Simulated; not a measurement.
# Sm, r2SCAN: a self-consistent calculation at fixed positions

Program: an electronic-structure code (development build), plane waves with its own PAW datasets. The cell is a known structure type with other elements put in, at an estimated volume. It was generated, and needn't be a real material.

## Input

Lengths are in Å, energies in eV and positions fractional. Keys for the starting density, mixing and convergence are left out.

```yaml
crystal:
  lattice:
    - [-2.019229, 2.019229, 2.019229]
    - [2.019229, -2.019229, 2.019229]
    - [2.019229, 2.019229, -2.019229]
  atoms:
    - { symbol: Sm, position: [0.0, 0.0, 0.0] }
kpoints:
  mp_grid: { grid: [6, 6, 6], shift: [0.5, 0.5, 0.5] }
magnetization:
  spin_polarized: false
scf:
  occupations: { method: cold, width: 0.1032 }
hamiltonian:
  pseudopotentials: { kind: paw }
  xc: r2scan
basis:
  ecutwfc: 500
```

## Result

- Free energy: -8252.9738 eV per cell, -8252.9738 eV per atom (its zero depends on the PAW datasets)
- Energy extrapolated to zero smearing: -8252.9818 eV per cell
- Valence electrons: 16
- k-points at the start of the run: 108 (the crystal's symmetry wasn't imposed)
- Spin: not polarised

Electrons near each atom are the smooth valence density's integral over a sphere (radii in Å: Sm 1.40). The spheres may overlap, only waves up to 11 Å⁻¹ are summed, and the values aren't ionic charges.

| Atom | Electrons |
|---|---|
| Sm 1 | 13.74 |

Long-wave Fourier components of the smooth valence density, as its integral over the cell times exp(-iG·r), in electrons:

| h k l | d, Å | Re | Im |
|---|---|---|---|
| 0 0 1 | 2.856 | 8.22 | 0.00 |
| 0 1 0 | 2.856 | 8.22 | 0.00 |
| 0 1 -1 | 2.856 | 8.22 | 0.00 |
| 1 0 0 | 2.856 | 8.22 | 0.00 |
| 1 0 -1 | 2.856 | 8.22 | 0.00 |
| 1 -1 0 | 2.856 | 8.22 | 0.00 |
| 1 1 -1 | 2.019 | 5.33 | 0.00 |
| 1 -1 1 | 2.019 | 5.33 | 0.00 |
| 1 -1 -1 | 2.019 | 5.33 | 0.00 |
| 0 1 1 | 1.649 | 3.41 | 0.00 |
| 0 1 -2 | 1.649 | 3.41 | 0.00 |
| 0 2 -1 | 1.649 | 3.41 | 0.00 |
| 1 0 1 | 1.649 | 3.41 | 0.00 |
| 1 0 -2 | 1.649 | 3.41 | 0.00 |

This state isn't known to be the ground state.
